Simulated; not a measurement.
# Sb2EuNi2, a composed functional: a self-consistent calculation at fixed positions

Program: an electronic-structure code (development build), plane waves with its own PAW datasets. The cell is a known structure type with other elements put in, then strained and with its atoms displaced. It was generated, and needn't be a real material.

## Input

Lengths are in Å, energies in eV and positions fractional. Keys for the starting density, mixing and convergence are left out.

```yaml
crystal:
  lattice:
    - [2.222122, 3.956353, 0.004648]
    - [-2.257213, 3.976614, -0.00836]
    - [0.021923, -0.003611, 7.674055]
  atoms:
    - { symbol: Sb, position: [0.352441, 0.362831, 0.261461] }
    - { symbol: Sb, position: [0.62668, 0.663022, 0.730666] }
    - { symbol: Eu, position: [0.01098, 0.960695, 0.009363] }
    - { symbol: Ni, position: [0.341654, 0.360962, 0.626798] }
    - { symbol: Ni, position: [0.679187, 0.686255, 0.377922] }
kpoints:
  mp_grid: { grid: [5, 5, 3], shift: [0.0, 0.5, 0.0] }
magnetization:
  spin_polarized: false
scf:
  occupations: { method: fermi_dirac }
  lower_state_search: "off"
hamiltonian:
  pseudopotentials: { kind: paw }
  xc:
    exchange: { pbe: { weight: 1.0, kappa: 0.785, mu: 0.1401 } }
    correlation: pbe
basis:
  ecutwfc: 420
```

## Result

- Free energy: -33107.1216 eV per cell, -6621.4243 eV per atom (its zero depends on the PAW datasets)
- Energy extrapolated to zero smearing: -33106.6255 eV per cell
- Valence electrons: 83
- k-points at the start of the run: 38
- Spin: not polarised

Electrons near each atom are the smooth valence density's integral over a sphere (radii in Å: Sb 1.40, Eu 1.40, Ni 1.38). The spheres may overlap, only waves up to 11 Å⁻¹ are summed, and the values aren't ionic charges.

| Atom | Electrons |
|---|---|
| Sb 1 | 13.09 |
| Sb 2 | 13.09 |
| Eu 3 | 14.66 |
| Ni 4 | 17.26 |
| Ni 5 | 17.20 |

Long-wave Fourier components of the smooth valence density, as the integral over the cell of the density times exp(-iG·r), in electrons:

| h k l | d, Å | Re | Im |
|---|---|---|---|
| 0 0 1 | 7.674 | -11.8 | -0.60 |
| 1 1 0 | 3.966 | -7.85 | 5.36 |
| 0 1 0 | 3.915 | -16.8 | 6.24 |
| 1 0 0 | 3.885 | -16.9 | -0.76 |
| 0 0 2 | 3.837 | -9.06 | -2.41 |
| 1 1 -1 | 3.525 | 19.0 | -2.20 |
| 1 1 1 | 3.522 | 22.9 | 3.27 |
| 0 1 -1 | 3.495 | 20.6 | 2.37 |
| 0 1 1 | 3.480 | 23.5 | -1.69 |
| 1 0 1 | 3.473 | 24.7 | -4.88 |
| 1 0 -1 | 3.460 | 19.0 | 0.94 |
| 1 1 -2 | 2.759 | -7.10 | 6.34 |
| 1 1 2 | 2.756 | 31.6 | -4.99 |
| 0 1 -2 | 2.748 | 37.0 | -0.41 |

This state isn't known to be the ground state. Spin polarisation was switched off, and a magnetic state may lie much lower.
